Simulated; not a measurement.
# La2I4, a composed functional: a self-consistent calculation at fixed positions

Program: an electronic-structure code (development build), plane waves with its own PAW datasets. The cell is strained, with displaced atoms. It was generated, and needn't be a real material.

## Input

Lengths are in Å, energies in eV and positions fractional. Keys for the starting density, mixing and convergence are left out.

```yaml
crystal:
  lattice:
    - [0.127788, 7.842328, 0.030906]
    - [3.917922, 0.063894, 0.108514]
    - [1.797647, 1.965007, -6.941524]
  atoms:
    - { symbol: La, position: [0.030677, 0.036224, 0.99674] }
    - { symbol: La, position: [0.535276, 0.047867, 0.009548] }
    - { symbol: I, position: [0.195556, 0.424469, 0.212383] }
    - { symbol: I, position: [0.745782, 0.410274, 0.271241] }
    - { symbol: I, position: [0.280795, 0.595846, 0.764382] }
    - { symbol: I, position: [0.854273, 0.666103, 0.696021] }
kpoints:
  mp_grid: { grid: [1, 3, 2], shift: [0, 0, 0] }
magnetization:
  spin_polarized: false
scf:
  occupations: { method: fermi_dirac, width: 0.0123 }
hamiltonian:
  pseudopotentials: { kind: paw }
  xc:
    exchange: pbe
    correlation: pbe
    exx: { coeff: 0.413, omega: 0.191 }
basis:
  ecutwfc: 420
```

## Result

The hybrid ran on the mesh above. Its free energy and density were then corrected to a 3×5×3 mesh, by adding the change that a PBE run showed between the two meshes.

- Free energy: -42605.8472 eV per cell, -7100.9745 eV per atom (its zero depends on the PAW datasets)
- Valence electrons: 90
- k-points at the start of the run: 4
- Spin: not polarised

Electrons near each atom are the smooth valence density's integral over a sphere (radii in Å: La 1.40, I 1.40). The spheres may overlap, only waves up to 11 Å⁻¹ are summed, and the values aren't ionic charges.

| Atom | Electrons |
|---|---|
| La 1 | 8.31 |
| La 2 | 8.11 |
| I 3 | 15.29 |
| I 4 | 15.19 |
| I 5 | 15.28 |
| I 6 | 15.14 |

Long-wave Fourier components of the smooth valence density, as its integral over the cell times exp(-iG·r), in electrons:

| h k l | d, Å | Re | Im |
|---|---|---|---|
| 1 0 0 | 7.561 | 11.4 | -1.79 |
| 0 0 1 | 6.995 | 15.4 | -0.67 |
| 1 0 1 | 5.982 | 2.71 | -8.29 |
| 1 0 -1 | 4.569 | -5.92 | -10.9 |
| 0 1 0 | 3.822 | -26.3 | 2.38 |
| 2 0 0 | 3.781 | -25.9 | 3.55 |
| 2 0 1 | 3.768 | -14.4 | -2.73 |
| 0 1 1 | 3.715 | -17.7 | -1.45 |
| 1 0 2 | 3.552 | -6.44 | -3.27 |
| 0 0 2 | 3.498 | -31.0 | -7.78 |
| 1 1 1 | 3.495 | -8.83 | 3.27 |
| 1 -1 0 | 3.449 | -4.26 | 1.21 |
| 1 1 0 | 3.375 | -4.66 | 7.96 |
| 1 -1 -1 | 3.193 | -1.28 | 3.67 |

This state isn't known to be the ground state.
